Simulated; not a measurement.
# Nb2O6Li2, a composed functional: a self-consistent calculation at fixed positions

Program: an electronic-structure code (development build), plane waves with its own PAW datasets. The cell is strained, with displaced atoms. It was generated, and needn't be a real material.

## Input

Lengths are in Å, energies in eV and positions fractional. Keys for the starting density, mixing and convergence are left out.

```yaml
crystal:
  lattice:
    - [2.68593, 4.40589, 0.021075]
    - [-2.521046, 4.310694, -0.002333]
    - [-0.033942, -2.895812, 4.691386]
  atoms:
    - { symbol: Nb, position: [0.993513, 0.99853, 0.009857] }
    - { symbol: Nb, position: [0.483545, 0.50148, 0.521192] }
    - { symbol: O, position: [0.110171, 0.357536, 0.188832] }
    - { symbol: O, position: [0.724862, 0.137508, 0.183934] }
    - { symbol: O, position: [0.36695, 0.6927, 0.184086] }
    - { symbol: O, position: [0.196135, 0.848635, 0.663871] }
    - { symbol: O, position: [0.84106, 0.619816, 0.669193] }
    - { symbol: O, position: [0.616306, 0.184556, 0.668817] }
    - { symbol: Li, position: [0.297088, 0.278323, 0.86189] }
    - { symbol: Li, position: [0.742996, 0.800211, 0.321687] }
kpoints:
  mp_grid: { grid: [4, 4, 4], shift: [0.0, 0.5, 0.5] }
magnetization:
  spin_polarized: false
scf:
  occupations: { method: fermi_dirac, width: 0.0616 }
  lower_state_search: "off"
hamiltonian:
  pseudopotentials: { kind: paw }
  xc: { exchange: rpw86, correlation: lda }
basis:
  ecutwfc: 420
```

## Result

- Free energy: -13191.1194 eV per cell, -1319.1119 eV per atom (its zero depends on the PAW datasets)
- Energy extrapolated to zero smearing: -13191.1194 eV per cell
- Valence electrons: 68
- k-points at the start of the run: 32
- Spin: not polarised

Electrons near each atom are the smooth valence density's integral over a sphere (radii in Å: Nb 1.40, O 0.95, Li 1.40). The spheres may overlap, only waves up to 11 Å⁻¹ are summed, and the values aren't ionic charges.

| Atom | Electrons |
|---|---|
| Nb 1 | 12.32 |
| Nb 2 | 12.34 |
| O 3 | 5.84 |
| O 4 | 5.91 |
| O 5 | 5.79 |
| O 6 | 5.86 |
| O 7 | 5.79 |
| O 8 | 5.87 |
| Li 9 | 3.15 |
| Li 10 | 3.24 |

Long-wave Fourier components of the smooth valence density, as its integral over the cell times exp(-iG·r), in electrons:

| h k l | d, Å | Re | Im |
|---|---|---|---|
| 0 0 1 | 4.697 | -1.17 | -0.50 |
| 1 0 0 | 4.336 | -0.31 | 0.42 |
| 0 1 0 | 4.190 | -0.16 | 0.01 |
| 1 1 -1 | 4.157 | 1.68 | -0.06 |
| 1 0 -1 | 3.801 | 16.2 | -1.85 |
| 0 1 -1 | 3.739 | 16.2 | -5.04 |
| 1 1 0 | 3.712 | 16.7 | 5.73 |
| 1 0 1 | 2.797 | 10.6 | -3.68 |
| 0 1 1 | 2.742 | 8.78 | -3.93 |
| 1 1 -2 | 2.734 | 9.88 | 7.58 |
| 1 -1 0 | 2.602 | 3.83 | 2.05 |
| 2 1 -1 | 2.577 | 1.44 | 2.94 |
| 1 2 -1 | 2.497 | 4.77 | 0.30 |
| 1 0 -2 | 2.385 | -0.78 | -1.32 |

This state isn't known to be the ground state.
